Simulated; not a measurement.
# F2, r2SCAN: a self-consistent calculation at fixed positions

Program: an electronic-structure code (development build), plane waves with its own PAW datasets. The cell is a known structure type with other elements put in, then strained and with its atoms displaced. It was generated, and needn't be a real material.

## Input

Lengths are in Å, energies in eV and positions fractional. Keys for the starting density, mixing and convergence are left out.

```yaml
crystal:
  lattice:
    - [1.468114, 2.571225, -0.037711]
    - [-1.516327, 2.59906, -0.02818]
    - [-0.015687, -0.062614, 4.805691]
  atoms:
    - { symbol: F, position: [0.331413, 0.340591, 0.238337] }
    - { symbol: F, position: [0.675217, 0.64206, 0.751943] }
kpoints:
  mp_grid: { grid: [7, 7, 4], shift: [0.5, 0.0, 0.0] }
magnetization:
  spin_polarized: false
scf:
  occupations: { method: fermi_dirac }
  lower_state_search: "off"
hamiltonian:
  pseudopotentials: { kind: paw }
  xc: r2scan
basis:
  ecutwfc: 500
```

## Result

- Free energy: -1610.4648 eV per cell, -805.2324 eV per atom (its zero depends on the PAW datasets)
- Energy extrapolated to zero smearing: -1610.2999 eV per cell
- Valence electrons: 14
- k-points at the start of the run: 99
- Spin: not polarised

Electrons near each atom are the smooth valence density's integral over a sphere (radii in Å: F 0.96). The spheres may overlap, only waves up to 11 Å⁻¹ are summed, and the values aren't ionic charges.

| Atom | Electrons |
|---|---|
| F 1 | 6.24 |
| F 2 | 6.24 |

Long-wave Fourier components of the smooth valence density, as its integral over the cell times exp(-iG·r), in electrons:

| h k l | d, Å | Re | Im |
|---|---|---|---|
| 0 0 1 | 4.804 | 0.53 | 0.02 |
| 0 1 0 | 2.606 | -5.61 | -0.31 |
| 1 1 0 | 2.584 | -4.21 | -0.14 |
| 1 0 0 | 2.563 | -4.48 | 0.09 |
| 0 0 2 | 2.402 | -9.02 | -0.55 |
| 1 1 -1 | 2.301 | -8.01 | -0.03 |
| 0 1 -1 | 2.297 | 6.86 | 0.17 |
| 0 1 1 | 2.284 | -7.24 | -0.62 |
| 1 0 -1 | 2.279 | 7.47 | -0.38 |
| 1 1 1 | 2.252 | 7.53 | 0.48 |
| 1 0 1 | 2.244 | -7.73 | -0.07 |
| 1 1 -2 | 1.783 | 2.43 | -0.07 |
| 0 1 -2 | 1.772 | 4.33 | -0.03 |
| 1 0 -2 | 1.769 | 3.60 | -0.30 |

This state isn't known to be the ground state.
